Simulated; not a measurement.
# SnBa2O4, HSE06: a self-consistent calculation at fixed positions

Program: an electronic-structure code (development build), plane waves with its own PAW datasets. The cell is strained, with displaced atoms. It was generated, and needn't be a real material. It carries a charge of -1 e.

## Input

Lengths are in Å, energies in eV and positions fractional. Keys for the starting density, mixing and convergence are left out.

```yaml
crystal:
  lattice:
    - [0.007403, 4.200826, 0.037582]
    - [4.285614, 0.007403, -0.001542]
    - [2.148986, 2.043737, -6.648711]
  atoms:
    - { symbol: Sn, position: [0.988013, 0.987981, 0.015847] }
    - { symbol: Ba, position: [0.334969, 0.3897, 0.28556] }
    - { symbol: Ba, position: [0.602777, 0.617769, 0.689854] }
    - { symbol: O, position: [0.017569, 0.465052, 0.986822] }
    - { symbol: O, position: [0.487491, 0.033479, 0.013403] }
    - { symbol: O, position: [0.209767, 0.151323, 0.695966] }
    - { symbol: O, position: [0.812977, 0.762394, 0.343751] }
kpoints:
  mp_grid: { grid: [3, 3, 2], shift: [0, 0, 0] }
magnetization:
  spin_polarized: false
scf:
  occupations: { method: fermi_dirac }
hamiltonian:
  pseudopotentials: { kind: paw }
  xc: hse06
total_charge: -1
basis:
  ecutwfc: 420
```

## Result

The hybrid ran on the mesh above. Its free energy and density were then corrected to a 5×5×3 mesh, by adding the change that a PBE run showed between the two meshes.

- Free energy: -20199.1193 eV per cell, -2885.5885 eV per atom (its zero depends on the PAW datasets)
- Valence electrons: 59
- k-points at the start of the run: 10
- Spin: not polarised

Electrons near each atom are the smooth valence density's integral over a sphere (radii in Å: Sn 1.40, Ba 1.40, O 0.95). The spheres may overlap, only waves up to 11 Å⁻¹ are summed, and the values aren't ionic charges.

| Atom | Electrons |
|---|---|
| Sn 1 | 12.71 |
| Ba 2 | 7.46 |
| Ba 3 | 7.53 |
| O 4 | 5.76 |
| O 5 | 5.75 |
| O 6 | 5.68 |
| O 7 | 5.71 |

Long-wave Fourier components of the smooth valence density, as the integral over the cell of the density times exp(-iG·r), in electrons:

| h k l | d, Å | Re | Im |
|---|---|---|---|
| 0 0 1 | 6.666 | 14.0 | -0.84 |
| 0 1 1 | 4.081 | 13.0 | -2.49 |
| 0 1 0 | 4.079 | 5.36 | -0.30 |
| 1 0 0 | 4.027 | 6.32 | -1.84 |
| 1 0 1 | 3.986 | 12.0 | -3.29 |
| 0 0 2 | 3.333 | 5.78 | -1.44 |
| 0 1 2 | 3.086 | 6.35 | -3.81 |
| 0 1 -1 | 3.084 | 5.68 | -3.93 |
| 1 0 -1 | 3.080 | 5.41 | 0.10 |
| 1 0 2 | 3.026 | 6.12 | 4.75 |
| 1 1 1 | 3.005 | 13.9 | 2.82 |
| 1 -1 0 | 2.994 | 14.7 | -1.49 |
| 1 1 0 | 2.752 | -7.80 | -0.08 |
| 1 -1 -1 | 2.745 | -6.86 | 1.41 |

This state isn't known to be the ground state.
